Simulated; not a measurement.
# YCo5, r2SCAN: a self-consistent calculation at fixed positions

Program: an electronic-structure code (development build), plane waves with its own PAW datasets. The cell matches entry 2311046 of the Crystallography Open Database, at 0.961 times its volume per atom.

## Input

Lengths are in Å, energies in eV and positions fractional. Keys for the starting density, mixing and convergence are left out.

```yaml
crystal:
  lattice:
    - [4.86380598, 0.0, 0.0]
    - [-2.43190299, 4.21217639, 0.0]
    - [0.0, 0.0, 3.93999868]
  atoms:
    - { symbol: "Y", position: [0.0, 0.0, 0.0] }
    - { symbol: Co, position: [0.5, 0.0, 0.5] }
    - { symbol: Co, position: [0.5, 0.5, 0.5] }
    - { symbol: Co, position: [0.0, 0.5, 0.5] }
    - { symbol: Co, position: [0.3333, 0.6667, 0.0] }
    - { symbol: Co, position: [0.6666, 0.3333, 0.0] }
kpoints:
  mp_grid: { grid: [4, 4, 5], shift: [0.0, 0.0, 0.5] }
magnetization:
  spin_polarized: false
scf:
  occupations: { method: fermi_dirac }
  lower_state_search: "off"
hamiltonian:
  pseudopotentials: { kind: paw }
  xc: r2scan
basis:
  ecutwfc: 500
```

## Result

- Free energy: -29515.9311 eV per cell, -4919.3219 eV per atom (its zero depends on the PAW datasets)
- Energy extrapolated to zero smearing: -29515.7197 eV per cell
- Valence electrons: 96
- k-points at the start of the run: 21
- Spin: not polarised

Electrons near each atom are the smooth valence density's integral over a sphere (radii in Å: Y 1.40, Co 1.39). The spheres may overlap, only waves up to 11 Å⁻¹ are summed, and the values aren't ionic charges.

| Atom | Electrons |
|---|---|
| Y 1 | 8.97 |
| Co 2 | 17.05 |
| Co 3 | 17.05 |
| Co 4 | 17.05 |
| Co 5 | 17.03 |
| Co 6 | 17.03 |

Long-wave Fourier components of the smooth valence density, as its integral over the cell times exp(-iG·r), in electrons:

| h k l | d, Å | Re | Im |
|---|---|---|---|
| 1 0 0 | 4.212 | -21.7 | 0.00 |
| 1 -1 0 | 4.212 | -21.7 | 0.00 |
| 0 1 0 | 4.212 | -21.7 | 0.00 |
| 0 0 1 | 3.940 | -7.23 | 0.00 |
| 1 0 1 | 2.877 | 4.97 | 0.00 |
| 1 0 -1 | 2.877 | 4.97 | 0.00 |
| 1 -1 1 | 2.877 | 4.97 | 0.00 |
| 1 -1 -1 | 2.877 | 4.97 | 0.00 |
| 0 1 1 | 2.877 | 4.98 | 0.00 |
| 0 1 -1 | 2.877 | 4.98 | 0.00 |
| 2 -1 0 | 2.432 | 15.0 | 0.01 |
| 1 1 0 | 2.432 | 15.0 | 0.01 |
| 1 -2 0 | 2.432 | 15.0 | 0.01 |
| 2 0 0 | 2.106 | 23.0 | -0.01 |

This state isn't known to be the ground state.
